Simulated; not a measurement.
# CsHgN3O6, r2SCAN: a self-consistent calculation at fixed positions

Program: an electronic-structure code (development build), plane waves with its own PAW datasets. The cell is strained, with displaced atoms. It was generated, and needn't be a real material.

## Input

Lengths are in Å, energies in eV and positions fractional. Keys for the starting density, mixing and convergence are left out.

```yaml
crystal:
  lattice:
    - [5.381457, 2.2e-05, 0.002013]
    - [2.2e-05, 5.351149, 3.3e-05]
    - [0.002013, 3.3e-05, 5.389705]
  atoms:
    - { symbol: Cs, position: [0.981128, 0.975999, 0.008072] }
    - { symbol: Hg, position: [0.501252, 0.500742, 0.479644] }
    - { symbol: "N", position: [0.010286, 0.481271, 0.504995] }
    - { symbol: "N", position: [0.500638, 0.991265, 0.49666] }
    - { symbol: "N", position: [0.499042, 0.507108, 0.98925] }
    - { symbol: O, position: [0.014249, 0.249036, 0.516627] }
    - { symbol: O, position: [0.997229, 0.765654, 0.5149] }
    - { symbol: O, position: [0.489221, 0.990499, 0.223685] }
    - { symbol: O, position: [0.504044, 0.994016, 0.770274] }
    - { symbol: O, position: [0.249093, 0.491712, 0.991393] }
    - { symbol: O, position: [0.754177, 0.487862, 0.015635] }
kpoints:
  mp_grid: { grid: [4, 4, 4], shift: [0.0, 0.0, 0.5] }
magnetization:
  spin_polarized: false
scf:
  occupations: { method: gaussian, width: 0.046 }
  lower_state_search: "off"
hamiltonian:
  pseudopotentials: { kind: paw }
  xc: r2scan
basis:
  ecutwfc: 500
```

## Result

- Free energy: -24054.4068 eV per cell, -2186.7643 eV per atom (its zero depends on the PAW datasets)
- Energy extrapolated to zero smearing: -24054.3992 eV per cell
- Valence electrons: 80
- k-points at the start of the run: 32
- Spin: not polarised

Electrons near each atom are the smooth valence density's integral over a sphere (radii in Å: Cs 1.40, Hg 1.40, N 1.02, O 0.95). The spheres may overlap, only waves up to 11 Å⁻¹ are summed, and the values aren't ionic charges.

| Atom | Electrons |
|---|---|
| Cs 1 | 6.73 |
| Hg 2 | 18.49 |
| N 3 | 5.31 |
| N 4 | 4.81 |
| N 5 | 5.22 |
| O 6 | 5.85 |
| O 7 | 5.43 |
| O 8 | 5.51 |
| O 9 | 5.49 |
| O 10 | 5.66 |
| O 11 | 5.61 |

Long-wave Fourier components of the smooth valence density, as its integral over the cell times exp(-iG·r), in electrons:

| h k l | d, Å | Re | Im |
|---|---|---|---|
| 0 0 1 | 5.390 | -13.3 | -1.28 |
| 1 0 0 | 5.381 | -15.1 | -0.03 |
| 0 1 0 | 5.351 | -14.4 | 0.87 |
| 1 0 1 | 3.810 | 4.87 | 3.31 |
| 1 0 -1 | 3.807 | 4.11 | -1.52 |
| 0 1 1 | 3.797 | 6.69 | 1.92 |
| 0 1 -1 | 3.797 | 6.40 | -1.13 |
| 1 1 0 | 3.795 | 5.50 | -0.15 |
| 1 -1 0 | 3.795 | 6.49 | 1.12 |
| 1 1 1 | 3.103 | -2.65 | -0.64 |
| 1 -1 1 | 3.103 | -3.73 | -1.92 |
| 1 -1 -1 | 3.102 | -1.59 | 0.83 |
| 1 1 -1 | 3.102 | -0.49 | 2.57 |
| 0 0 2 | 2.695 | 29.5 | 0.87 |

This state isn't known to be the ground state.
